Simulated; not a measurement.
# Mg3NF3Lu2Sn6, a composed functional: a self-consistent calculation at fixed positions

Program: an electronic-structure code (development build), plane waves with its own PAW datasets. The cell is a stack of two films. It was generated, and needn't be a real material.

## Input

Lengths are in Å, energies in eV and positions fractional. Keys for the starting density, mixing and convergence are left out.

```yaml
crystal:
  lattice:
    - [4.280053, 0.042802, -0.024882]
    - [-0.042863, -4.23834, 0.06062]
    - [-0.097583, -0.237405, 16.246143]
  atoms:
    - { symbol: Mg, position: [0.461509, 0.903897, 0.202279] }
    - { symbol: Mg, position: [0.978505, 0.390565, 0.203862] }
    - { symbol: Mg, position: [0.984846, 0.907194, 0.069176] }
    - { symbol: "N", position: [0.979816, 0.904502, 0.204032] }
    - { symbol: F, position: [0.956758, 0.357255, 0.06873] }
    - { symbol: F, position: [0.437739, 0.871729, 0.070012] }
    - { symbol: F, position: [0.453858, 0.388264, 0.210448] }
    - { symbol: Lu, position: [0.710992, 0.46587, 0.581616] }
    - { symbol: Lu, position: [0.214587, 0.954828, 0.363054] }
    - { symbol: Sn, position: [0.7326, 0.454932, 0.405254] }
    - { symbol: Sn, position: [0.248539, 0.950967, 0.521811] }
    - { symbol: Sn, position: [0.210277, 0.005512, 0.922714] }
    - { symbol: Sn, position: [0.232223, 0.45129, 0.711411] }
    - { symbol: Sn, position: [0.731362, 0.959535, 0.720401] }
    - { symbol: Sn, position: [0.745641, 0.469507, 0.914977] }
kpoints:
  mp_grid: { grid: [4, 4, 2], shift: [0.0, 0.0, 0.0] }
magnetization:
  spin_polarized: false
scf:
  occupations: { method: fermi_dirac }
  lower_state_search: "off"
hamiltonian:
  pseudopotentials: { kind: paw }
  xc: { exchange: { slater: 0.39, b88: 0.61 }, correlation: pbesol }
basis:
  ecutwfc: 420
```

## Result

- Free energy: -73618.4873 eV per cell, -4907.8992 eV per atom (its zero depends on the PAW datasets)
- Energy extrapolated to zero smearing: -73618.4023 eV per cell
- Valence electrons: 190
- k-points at the start of the run: 20
- Spin: not polarised

Electrons near each atom are the smooth valence density's integral over a sphere (radii in Å: Mg 1.40, N 1.02, F 0.96, Lu 1.40, Sn 1.40). The spheres may overlap, only waves up to 11 Å⁻¹ are summed, and the values aren't ionic charges.

| Atom | Electrons |
|---|---|
| Mg 1 | 9.43 |
| Mg 2 | 9.40 |
| Mg 3 | 9.60 |
| N 4 | 4.84 |
| F 5 | 6.72 |
| F 6 | 6.71 |
| F 7 | 6.74 |
| Lu 8 | 23.00 |
| Lu 9 | 23.00 |
| Sn 10 | 12.39 |
| Sn 11 | 12.41 |
| Sn 12 | 12.27 |
| Sn 13 | 12.29 |
| Sn 14 | 12.26 |
| Sn 15 | 12.18 |

Long-wave Fourier components of the smooth valence density, as its integral over the cell times exp(-iG·r), in electrons:

| h k l | d, Å | Re | Im |
|---|---|---|---|
| 0 0 1 | 16.240 | -14.0 | -12.6 |
| 0 0 2 | 8.120 | 5.17 | -11.0 |
| 0 0 3 | 5.413 | 8.65 | 5.81 |
| 1 0 0 | 4.279 | 7.60 | -1.84 |
| 0 1 0 | 4.236 | 6.28 | 0.74 |
| 1 0 -1 | 4.150 | 31.2 | 3.71 |
| 0 1 1 | 4.128 | 16.0 | -18.7 |
| 1 0 1 | 4.126 | -8.48 | -8.60 |
| 0 1 -1 | 4.071 | 4.82 | 20.4 |
| 0 0 4 | 4.060 | -15.2 | 15.3 |
| 1 0 -2 | 3.804 | -15.7 | 3.98 |
| 0 1 2 | 3.801 | -3.34 | 21.0 |
| 1 0 2 | 3.768 | 24.7 | 10.7 |
| 0 1 -2 | 3.712 | 0.49 | -15.9 |

This state isn't known to be the ground state.
